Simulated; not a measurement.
# Fe3Pr, PBE +U: a self-consistent calculation at fixed positions

Program: an electronic-structure code (development build), plane waves with its own PAW datasets. The cell is a known structure type with other elements put in, at an estimated volume. It was generated, and needn't be a real material.

## Input

Lengths are in Å, energies in eV and positions fractional. Keys for the starting density, mixing and convergence are left out.

```yaml
crystal:
  lattice:
    - [4.01566711, 0.0, 0.0]
    - [0.0, 4.01566711, 0.0]
    - [0.0, 0.0, 4.01566711]
  atoms:
    - { symbol: Fe, position: [0.0, 0.5, 0.5], spin: 4.0 }
    - { symbol: Fe, position: [0.5, 0.0, 0.5], spin: 4.0 }
    - { symbol: Fe, position: [0.5, 0.5, 0.0], spin: 4.0 }
    - { symbol: Pr, position: [0.0, 0.0, 0.0], spin: 2.0 }
kpoints:
  mp_grid: { grid: [5, 5, 5], shift: [0.5, 0.5, 0.5] }
magnetization:
  spin_polarized: true
scf:
  occupations: { method: fermi_dirac }
hamiltonian:
  pseudopotentials: { kind: paw }
  xc: pbe
  hubbard:
    projectors: all-electron-ortho-atomic
    sites:
      - { species: Fe, l: d, u_eff: 4.2 }
      - { species: Pr, l: f, u_eff: 5.11 }
basis:
  ecutwfc: 420
```

## Result

- Free energy: -20366.3495 eV per cell, -5091.5874 eV per atom (its zero depends on the PAW datasets)
- Energy extrapolated to zero smearing: -20366.3194 eV per cell
- Valence electrons: 61
- k-points at the start of the run: 63 (the crystal's symmetry wasn't imposed)
- Spin: collinear
- Total spin moment of the cell: about 4.9 μB

Electrons near each atom are the smooth valence density's integral over a sphere (radii in Å: Fe 1.40, Pr 1.40). The spheres may overlap, only waves up to 11 Å⁻¹ are summed, and the values aren't ionic charges. The spin moments are the program's own, from other spheres that don't overlap.

| Atom | Electrons | Spin moment, μB |
|---|---|---|
| Fe 1 | 15.51 | 2.59 |
| Fe 2 | 15.51 | 2.58 |
| Fe 3 | 15.51 | 2.58 |
| Pr 4 | 10.76 | -2.31 |

Long-wave Fourier components of the smooth valence density, as its integral over the cell times exp(-iG·r), in electrons:

| h k l | d, Å | Re | Im |
|---|---|---|---|
| 0 0 1 | 4.016 | -5.18 | 0.00 |
| 0 1 0 | 4.016 | -5.18 | 0.00 |
| 1 0 0 | 4.016 | -5.20 | 0.00 |
| 0 1 1 | 2.840 | -5.93 | 0.00 |
| 0 1 -1 | 2.840 | -5.93 | 0.00 |
| 1 0 1 | 2.840 | -5.93 | 0.00 |
| 1 0 -1 | 2.840 | -5.95 | 0.00 |
| 1 1 0 | 2.840 | -5.93 | 0.00 |
| 1 -1 0 | 2.840 | -5.95 | 0.00 |
| 1 1 1 | 2.318 | 32.3 | 0.00 |
| 1 1 -1 | 2.318 | 32.3 | 0.00 |
| 1 -1 1 | 2.318 | 32.3 | 0.00 |
| 1 -1 -1 | 2.318 | 32.2 | 0.00 |
| 0 0 2 | 2.008 | 27.7 | 0.00 |

A later search on this cell and these settings reached a lower state, so the state above isn't the ground state. An open f shell has many self-consistent states, and a run often ends in a higher one.
